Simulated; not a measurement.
# Sr2In4Ir2, PBE with spin-orbit coupling: a self-consistent calculation at fixed positions

Program: an electronic-structure code (development build), plane waves with its own PAW datasets. The cell is a known structure type with other elements put in, at an estimated volume. It was generated, and needn't be a real material.

## Input

Lengths are in Å, energies in eV and positions fractional. Keys for the starting density, mixing and convergence are left out.

```yaml
crystal:
  lattice:
    - [4.39413978, 0.0, 0.0]
    - [2.19707039, -5.70603816, 0.0]
    - [0.0, 0.0, -7.98934486]
  atoms:
    - { symbol: Sr, position: [0.05421, 0.89158, 0.75] }
    - { symbol: Sr, position: [0.94579, 0.10842, 0.25] }
    - { symbol: In, position: [0.33619, 0.32762, 0.94503] }
    - { symbol: In, position: [0.66381, 0.67238, 0.44503] }
    - { symbol: In, position: [0.66381, 0.67238, 0.05497] }
    - { symbol: In, position: [0.33619, 0.32762, 0.55497] }
    - { symbol: Ir, position: [0.78136, 0.43728, 0.75], spin: 1, spin_axis: [0.0, 0.0, -1.0] }
    - { symbol: Ir, position: [0.21864, 0.56272, 0.25], spin: 1, spin_axis: [0.0, 0.0, -1.0] }
kpoints:
  mp_grid: { grid: [5, 3, 3], shift: [0.0, 0.0, 0.0] }
magnetization:
  noncollinear: true
  spin_orbit: true
scf:
  occupations: { method: fermi_dirac, width: 0.0354 }
hamiltonian:
  pseudopotentials: { kind: paw_fr }
  xc: pbe
basis:
  ecutwfc: 420
```

## Result

- Free energy: -53426.1513 eV per cell, -6678.2689 eV per atom (its zero depends on the PAW datasets)
- Energy extrapolated to zero smearing: -53426.1394 eV per cell
- Valence electrons: 106
- k-points at the start of the run: 16
- Spin: spinor wavefunctions, with every site's spin moment under 0.01 μB

Electrons near each atom are the smooth valence density's integral over a sphere (radii in Å: Sr 1.40, In 1.40, Ir 1.40). The spheres may overlap, only waves up to 11 Å⁻¹ are summed, and the values aren't ionic charges.

| Atom | Electrons |
|---|---|
| Sr 1 | 8.04 |
| Sr 2 | 8.04 |
| In 3 | 11.57 |
| In 4 | 11.57 |
| In 5 | 11.57 |
| In 6 | 11.57 |
| Ir 7 | 15.95 |
| Ir 8 | 15.95 |

Long-wave Fourier components of the smooth valence density, as its integral over the cell times exp(-iG·r), in electrons:

| h k l | d, Å | Re | Im |
|---|---|---|---|
| 0 1 0 | 5.706 | -35.6 | 0.00 |
| 0 1 1 | 4.643 | 13.9 | 0.00 |
| 0 1 -1 | 4.643 | -13.9 | 0.00 |
| 1 0 0 | 4.101 | -2.78 | 0.00 |
| 1 1 0 | 4.101 | -2.78 | 0.00 |
| 0 0 2 | 3.995 | -8.62 | 0.00 |
| 1 0 1 | 3.648 | -9.20 | 0.00 |
| 1 0 -1 | 3.648 | 9.20 | 0.00 |
| 1 1 1 | 3.648 | 9.19 | 0.00 |
| 1 1 -1 | 3.648 | -9.19 | 0.00 |
| 0 1 2 | 3.272 | 0.40 | 0.00 |
| 0 1 -2 | 3.272 | 0.40 | 0.00 |
| 1 2 0 | 2.876 | 22.9 | 0.00 |
| 1 -1 0 | 2.876 | 22.9 | 0.00 |

This state isn't known to be the ground state.
